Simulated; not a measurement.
# Zn2V4O8, PBE: a self-consistent calculation at fixed positions

Program: an electronic-structure code (development build), plane waves with its own PAW datasets. The cell is a known structure type with other elements put in, at an estimated volume. It was generated, and needn't be a real material.

## Input

Lengths are in Å, energies in eV and positions fractional. Keys for the starting density, mixing and convergence are left out.

```yaml
crystal:
  lattice:
    - [0.0, 4.288581, 4.288581]
    - [4.288581, 0.0, 4.288581]
    - [4.288581, 4.288581, 0.0]
  atoms:
    - { symbol: Zn, position: [0.0, 0.0, 0.0] }
    - { symbol: Zn, position: [0.25, 0.25, 0.25] }
    - { symbol: V, position: [0.625, 0.625, 0.625] }
    - { symbol: V, position: [0.125, 0.625, 0.625] }
    - { symbol: V, position: [0.625, 0.625, 0.125] }
    - { symbol: V, position: [0.625, 0.125, 0.625] }
    - { symbol: O, position: [0.3883, 0.3883, 0.3883] }
    - { symbol: O, position: [0.4149, 0.8617, 0.8617] }
    - { symbol: O, position: [0.3883, 0.3883, 0.8351] }
    - { symbol: O, position: [0.8617, 0.4149, 0.8617] }
    - { symbol: O, position: [0.8351, 0.3883, 0.3883] }
    - { symbol: O, position: [0.8617, 0.8617, 0.8617] }
    - { symbol: O, position: [0.3883, 0.8351, 0.3883] }
    - { symbol: O, position: [0.8617, 0.8617, 0.4149] }
kpoints:
  mp_grid: { grid: [4, 4, 4], shift: [0.0, 0.0, 0.0] }
magnetization:
  spin_polarized: false
scf:
  occupations: { method: fermi_dirac }
  lower_state_search: "off"
hamiltonian:
  pseudopotentials: { kind: paw }
  xc: pbe
basis:
  ecutwfc: 420
```

## Result

- Free energy: -22834.1469 eV per cell, -1631.0105 eV per atom (its zero depends on the PAW datasets)
- Energy extrapolated to zero smearing: -22833.8782 eV per cell
- Valence electrons: 124
- k-points at the start of the run: 8
- Spin: not polarised

Electrons near each atom are the smooth valence density's integral over a sphere (radii in Å: Zn 1.40, V 1.40, O 0.95). The spheres may overlap, only waves up to 11 Å⁻¹ are summed, and the values aren't ionic charges.

| Atom | Electrons |
|---|---|
| Zn 1 | 11.40 |
| Zn 2 | 11.40 |
| V 3 | 12.75 |
| V 4 | 12.75 |
| V 5 | 12.75 |
| V 6 | 12.75 |
| O 7 | 5.71 |
| O 8 | 5.71 |
| O 9 | 5.71 |
| O 10 | 5.71 |
| O 11 | 5.71 |
| O 12 | 5.71 |
| O 13 | 5.71 |
| O 14 | 5.71 |

Long-wave Fourier components of the smooth valence density, as its integral over the cell times exp(-iG·r), in electrons:

| h k l | d, Å | Re | Im |
|---|---|---|---|
| 0 0 1 | 4.952 | -8.70 | 8.70 |
| 0 1 0 | 4.952 | -8.70 | 8.70 |
| 1 0 0 | 4.952 | -8.70 | 8.70 |
| 1 1 1 | 4.952 | -8.70 | -8.70 |
| 0 1 -1 | 3.033 | 17.8 | 0.00 |
| 1 0 -1 | 3.033 | 17.8 | 0.00 |
| 1 1 2 | 3.033 | 17.8 | 0.00 |
| 1 2 1 | 3.033 | 17.8 | 0.00 |
| 1 -1 0 | 3.033 | 17.8 | 0.00 |
| 2 1 1 | 3.033 | 17.8 | 0.00 |
| 0 1 2 | 2.586 | 17.2 | 17.2 |
| 0 2 1 | 2.586 | 17.2 | 17.2 |
| 1 0 2 | 2.586 | 17.2 | 17.2 |
| 1 1 -1 | 2.586 | 17.2 | -17.2 |

This state isn't known to be the ground state.
